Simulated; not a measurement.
# Lu6Te2Pd2, r2SCAN: a self-consistent calculation at fixed positions

Program: an electronic-structure code (development build), plane waves with its own PAW datasets. The cell is a crystal's, with a point defect. It was generated, and needn't be a real material.

## Input

Lengths are in Å, energies in eV and positions fractional. Keys for the starting density, mixing and convergence are left out.

```yaml
crystal:
  lattice:
    - [-2.245582, 7.434348, 4.896891]
    - [3.865917, -0.08067, -0.12734]
    - [1.930097, 7.43443, -5.026715]
  atoms:
    - { symbol: Lu, position: [0.981889, 0.012013, 0.998727] }
    - { symbol: Te, position: [0.272351, 0.750851, 0.740957] }
    - { symbol: Lu, position: [0.890807, 0.225908, 0.405108] }
    - { symbol: Lu, position: [0.639537, 0.251275, 0.083995] }
    - { symbol: Pd, position: [0.675553, 0.941937, 0.836919] }
    - { symbol: Pd, position: [0.180558, 0.950111, 0.301632] }
    - { symbol: Lu, position: [0.312586, 0.636553, 0.066805] }
    - { symbol: Lu, position: [0.285467, 0.407685, 0.469135] }
    - { symbol: Lu, position: [0.552297, 0.423057, 0.721684] }
    - { symbol: Te, position: [0.663007, 0.675549, 0.35292] }
kpoints:
  mp_grid: { grid: [3, 5, 3], shift: [0.0, 0.5, 0.0] }
magnetization:
  spin_polarized: false
scf:
  occupations: { method: fermi_dirac }
  lower_state_search: "off"
hamiltonian:
  pseudopotentials: { kind: paw }
  xc: r2scan
basis:
  ecutwfc: 500
```

## Result

- Free energy: -116430.4592 eV per cell, -11643.0459 eV per atom (its zero depends on the PAW datasets)
- Energy extrapolated to zero smearing: -116430.3464 eV per cell
- Valence electrons: 218
- k-points at the start of the run: 23
- Spin: not polarised

Electrons near each atom are the smooth valence density's integral over a sphere (radii in Å: Lu 1.40, Te 1.40, Pd 1.40). The spheres may overlap, only waves up to 11 Å⁻¹ are summed, and the values aren't ionic charges.

| Atom | Electrons |
|---|---|
| Lu 1 | 22.66 |
| Te 2 | 14.30 |
| Lu 3 | 22.75 |
| Lu 4 | 22.82 |
| Pd 5 | 17.42 |
| Pd 6 | 17.39 |
| Lu 7 | 22.85 |
| Lu 8 | 22.79 |
| Lu 9 | 22.95 |
| Te 10 | 14.35 |

Long-wave Fourier components of the smooth valence density, as its integral over the cell times exp(-iG·r), in electrons:

| h k l | d, Å | Re | Im |
|---|---|---|---|
| 0 0 1 | 8.241 | 12.3 | -14.5 |
| 1 0 0 | 8.098 | -20.1 | -3.61 |
| 1 0 1 | 7.428 | -11.7 | -15.4 |
| 1 0 -1 | 4.890 | 1.34 | 38.4 |
| 1 0 2 | 4.452 | 12.4 | 20.5 |
| 2 0 1 | 4.385 | 26.2 | 0.73 |
| 0 0 2 | 4.120 | 17.3 | 18.3 |
| 2 0 0 | 4.049 | -30.5 | -14.3 |
| 1 -1 0 | 3.773 | 12.9 | 26.6 |
| 2 0 2 | 3.714 | -3.54 | 31.4 |
| 0 1 1 | 3.695 | 18.0 | 9.89 |
| 1 -1 -1 | 3.671 | -17.9 | -9.08 |
| 0 1 0 | 3.511 | -3.23 | -14.2 |
| 2 -1 0 | 3.336 | 13.3 | 15.3 |

This state isn't known to be the ground state.
